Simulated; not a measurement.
# EuO, PBE: a self-consistent calculation at fixed positions

Program: an electronic-structure code (development build), plane waves with its own PAW datasets. The cell matches entry 9008633 of the Crystallography Open Database, at 1.048 times its volume per atom.

## Input

Lengths are in Å, energies in eV and positions fractional. Keys for the starting density, mixing and convergence are left out.

```yaml
crystal:
  lattice:
    - [0.0, 2.612739, 2.612739]
    - [2.612739, 0.0, 2.612739]
    - [2.612739, 2.612739, 0.0]
  atoms:
    - { symbol: Eu, position: [0.0, 0.0, 0.0] }
    - { symbol: O, position: [0.5, 0.5, 0.5] }
kpoints:
  mp_grid: { grid: [6, 6, 6], shift: [0.0, 0.0, 0.0] }
magnetization:
  spin_polarized: false
scf:
  occupations: { method: fermi_dirac }
  lower_state_search: "off"
hamiltonian:
  pseudopotentials: { kind: paw }
  xc: pbe
basis:
  ecutwfc: 420
```

## Result

- Free energy: -9330.3529 eV per cell, -4665.1764 eV per atom (its zero depends on the PAW datasets)
- Energy extrapolated to zero smearing: -9329.9640 eV per cell
- Valence electrons: 23
- k-points at the start of the run: 16
- Spin: not polarised

Electrons near each atom are the smooth valence density's integral over a sphere (radii in Å: Eu 1.40, O 0.95). The spheres may overlap, only waves up to 11 Å⁻¹ are summed, and the values aren't ionic charges.

| Atom | Electrons |
|---|---|
| Eu 1 | 14.77 |
| O 2 | 5.56 |

Long-wave Fourier components of the smooth valence density, as its integral over the cell times exp(-iG·r), in electrons:

| h k l | d, Å | Re | Im |
|---|---|---|---|
| 0 0 1 | 3.017 | 5.19 | 0.00 |
| 0 1 0 | 3.017 | 5.19 | 0.00 |
| 1 0 0 | 3.017 | 5.19 | 0.00 |
| 1 1 1 | 3.017 | 5.19 | 0.00 |
| 0 1 1 | 2.613 | 12.5 | 0.00 |
| 1 0 1 | 2.613 | 12.5 | 0.00 |
| 1 1 0 | 2.613 | 12.5 | 0.00 |
| 0 1 -1 | 1.847 | 7.78 | 0.00 |
| 1 0 -1 | 1.847 | 7.78 | 0.00 |
| 1 1 2 | 1.847 | 7.78 | 0.00 |
| 1 2 1 | 1.847 | 7.78 | 0.00 |
| 1 -1 0 | 1.847 | 7.78 | 0.00 |
| 2 1 1 | 1.847 | 7.78 | 0.00 |
| 0 1 2 | 1.575 | 1.74 | 0.00 |

This state isn't known to be the ground state.
